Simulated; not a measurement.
# FeF3, a composed functional: a self-consistent calculation at fixed positions

Program: an electronic-structure code (development build), plane waves with its own PAW datasets. The cell is a known structure type with other elements put in, at an estimated volume. It was generated, and needn't be a real material.

## Input

Lengths are in Å, energies in eV and positions fractional. Keys for the starting density, mixing and convergence are left out.

```yaml
crystal:
  lattice:
    - [3.810088, 0.0, 0.0]
    - [0.0, 3.810088, 0.0]
    - [0.0, 0.0, 3.810088]
  atoms:
    - { symbol: Fe, position: [0.0, 0.0, 0.0], spin: 4.0 }
    - { symbol: F, position: [0.5, 0.0, 0.0] }
    - { symbol: F, position: [0.0, 0.5, 0.0] }
    - { symbol: F, position: [0.0, 0.0, 0.5] }
kpoints:
  mp_grid: { grid: [3, 3, 3], shift: [0, 0, 0] }
magnetization:
  spin_polarized: true
scf:
  occupations: { method: cold, width: 0.0647 }
hamiltonian:
  pseudopotentials: { kind: paw }
  xc:
    exchange: pbe
    correlation: pbe
    exx: { coeff: 0.242, omega: 0.197 }
basis:
  ecutwfc: 420
```

## Result

The hybrid ran on the mesh above. Its free energy and density were then corrected to a 5×5×5 mesh, by adding the change that a PBE run showed between the two meshes.

- Free energy: -6905.4069 eV per cell, -1726.3517 eV per atom (its zero depends on the PAW datasets)
- Valence electrons: 37
- k-points at the start of the run: 4
- Spin: collinear
- Total spin moment of the cell: about 4.8 μB

Electrons near each atom are the smooth valence density's integral over a sphere (radii in Å: Fe 1.40, F 0.96). The spheres may overlap, only waves up to 11 Å⁻¹ are summed, and the values aren't ionic charges. The spin moments are the program's own, from other spheres that don't overlap.

| Atom | Electrons | Spin moment, μB |
|---|---|---|
| Fe 1 | 16.12 | 4.15 |
| F 2 | 6.80 | 0.16 |
| F 3 | 6.80 | 0.16 |
| F 4 | 6.80 | 0.16 |

Long-wave Fourier components of the smooth valence density, as its integral over the cell times exp(-iG·r), in electrons:

| h k l | d, Å | Re | Im |
|---|---|---|---|
| 0 0 1 | 3.810 | 18.3 | 0.00 |
| 0 1 0 | 3.810 | 18.3 | 0.00 |
| 1 0 0 | 3.810 | 18.3 | 0.00 |
| 0 1 1 | 2.694 | 5.19 | 0.00 |
| 0 1 -1 | 2.694 | 5.19 | 0.00 |
| 1 0 1 | 2.694 | 5.19 | 0.00 |
| 1 0 -1 | 2.694 | 5.19 | 0.00 |
| 1 1 0 | 2.694 | 5.19 | 0.00 |
| 1 -1 0 | 2.694 | 5.19 | 0.00 |
| 1 1 1 | 2.200 | -4.19 | 0.00 |
| 1 1 -1 | 2.200 | -4.19 | 0.00 |
| 1 -1 1 | 2.200 | -4.19 | 0.00 |
| 1 -1 -1 | 2.200 | -4.19 | 0.00 |
| 0 0 2 | 1.905 | 19.4 | 0.00 |

This state isn't known to be the ground state.
